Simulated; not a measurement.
# OsNi, r2SCAN with spin-orbit coupling: a self-consistent calculation at fixed positions

Program: an electronic-structure code (development build), plane waves with its own PAW datasets. The cell is a known structure type with other elements put in, then strained and with its atoms displaced. It was generated, and needn't be a real material.

## Input

Lengths are in Å, energies in eV and positions fractional. Keys for the starting density, mixing and convergence are left out.

```yaml
crystal:
  lattice:
    - [3.394581, -0.081355, -0.078731]
    - [-0.081355, 3.284346, 0.003997]
    - [-0.078731, 0.003997, 3.53246]
  atoms:
    - { symbol: Os, position: [0.520295, 0.442507, 0.51015], spin: 2, spin_axis: [-0.02228, 0.00113, 0.99975] }
    - { symbol: Ni, position: [0.028893, 0.940639, 0.012272], spin: 2, spin_axis: [-0.02228, 0.00113, 0.99975] }
kpoints:
  mp_grid: { grid: [5, 6, 5], shift: [0.5, 0.0, 0.5] }
magnetization:
  noncollinear: true
  spin_orbit: true
scf:
  occupations: { method: fermi_dirac }
hamiltonian:
  pseudopotentials: { kind: paw_fr }
  xc: r2scan
basis:
  ecutwfc: 500
```

## Result

- Free energy: -17212.8329 eV per cell, -8606.4165 eV per atom (its zero depends on the PAW datasets)
- Energy extrapolated to zero smearing: -17212.7939 eV per cell
- Valence electrons: 34
- k-points at the start of the run: 150
- Spin: spinor wavefunctions
- Total spin moment of the cell: about (-0.1, 0.0, 3.2) μB

Electrons near each atom are the smooth valence density's integral over a sphere (radii in Å: Os 1.40, Ni 1.38). The spheres may overlap, only waves up to 11 Å⁻¹ are summed, and the values aren't ionic charges. The spin moments are the program's own, under a smooth weight round each atom that overlaps its neighbours', so an atom can show some of a neighbour's spin and they needn't add up to the total.

| Atom | Electrons | Spin moment (x, y, z), μB |
|---|---|---|
| Os 1 | 14.16 | -0.04, 0.00, 1.60 |
| Ni 2 | 17.06 | -0.03, 0.00, 1.22 |

Long-wave Fourier components of the smooth valence density, as its integral over the cell times exp(-iG·r), in electrons:

| h k l | d, Å | Re | Im |
|---|---|---|---|
| 0 0 1 | 3.530 | 4.03 | -0.45 |
| 1 0 0 | 3.389 | 4.06 | -1.31 |
| 0 1 0 | 3.281 | 3.94 | 1.67 |
| 1 0 -1 | 2.502 | 19.4 | -1.74 |
| 1 -1 0 | 2.417 | 16.3 | -9.56 |
| 0 1 1 | 2.404 | 17.9 | 5.48 |
| 0 1 -1 | 2.402 | 17.0 | 8.00 |
| 1 0 1 | 2.391 | 18.2 | -4.34 |
| 1 1 0 | 2.302 | 17.6 | 3.70 |
| 1 -1 -1 | 2.026 | 4.62 | -2.70 |
| 1 -1 1 | 1.964 | 4.11 | -3.49 |
| 1 1 -1 | 1.956 | 5.20 | 1.28 |
| 1 1 1 | 1.902 | 5.37 | 0.35 |
| 0 0 2 | 1.765 | 13.2 | -1.94 |

This state isn't known to be the ground state.
